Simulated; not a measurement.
# Sn2S2Ni3, revPBE: a self-consistent calculation at fixed positions

Program: an electronic-structure code (development build), plane waves with its own PAW datasets. The cell is a slab in vacuum. It was generated, and needn't be a real material.

## Input

Lengths are in Å, energies in eV and positions fractional. Keys for the starting density, mixing and convergence are left out.

```yaml
crystal:
  lattice:
    - [5.587493, 0.0, 0.0]
    - [2.686834, 4.987063, 0.0]
    - [0.0, 0.0, 20.99697803]
  atoms:
    - { symbol: Sn, position: [0.636372, 0.731444, 0.52984393] }
    - { symbol: S, position: [0.314111, 0.320251, 0.4474797] }
    - { symbol: S, position: [0.985372, 0.144094, 0.59517984] }
    - { symbol: Ni, position: [0.690545, 0.223787, 0.52519236] }
    - { symbol: Ni, position: [0.531564, 0.520047, 0.40482016] }
    - { symbol: Ni, position: [0.197415, 0.698379, 0.52046966] }
    - { symbol: Sn, position: [0.05072, 0.015569, 0.41266844] }
kpoints:
  mp_grid: { grid: [4, 4, 1], shift: [0.5, 0.5, 0.0] }
magnetization:
  spin_polarized: false
scf:
  occupations: { method: fermi_dirac }
  lower_state_search: "off"
hamiltonian:
  pseudopotentials: { kind: paw }
  xc: revpbe
efield:
  axis: 3
  dipole_correction: true
basis:
  ecutwfc: 420
```

## Result

- Free energy: -31397.9149 eV per cell, -4485.4164 eV per atom (its zero depends on the PAW datasets)
- Energy extrapolated to zero smearing: -31397.8014 eV per cell
- Valence electrons: 94
- k-points at the start of the run: 8
- Spin: not polarised

Electrons near each atom are the smooth valence density's integral over a sphere (radii in Å: Sn 1.40, S 1.32, Ni 1.38). The spheres may overlap, only waves up to 11 Å⁻¹ are summed, and the values aren't ionic charges.

| Atom | Electrons |
|---|---|
| Sn 1 | 12.05 |
| S 2 | 5.28 |
| S 3 | 5.19 |
| Ni 4 | 17.58 |
| Ni 5 | 17.30 |
| Ni 6 | 17.30 |
| Sn 7 | 12.03 |

Long-wave Fourier components of the smooth valence density, as its integral over the cell times exp(-iG·r), in electrons:

| h k l | d, Å | Re | Im |
|---|---|---|---|
| 0 0 1 | 20.997 | -85.9 | -8.12 |
| 0 0 2 | 10.498 | 64.8 | 11.5 |
| 0 0 3 | 6.999 | -38.3 | -7.45 |
| 0 0 4 | 5.249 | 14.9 | -3.63 |
| 0 1 0 | 4.987 | -7.79 | 3.62 |
| 1 0 0 | 4.919 | -10.4 | 4.03 |
| 0 1 1 | 4.852 | 6.77 | 0.74 |
| 0 1 -1 | 4.852 | 7.26 | -9.09 |
| 1 1 0 | 4.830 | 44.4 | 0.47 |
| 1 0 1 | 4.789 | 6.18 | 0.89 |
| 1 0 -1 | 4.789 | 13.2 | -8.78 |
| 1 1 1 | 4.707 | -42.8 | -11.0 |
| 1 1 -1 | 4.707 | -36.2 | 6.30 |
| 0 1 2 | 4.505 | -3.78 | -2.20 |

This state isn't known to be the ground state.
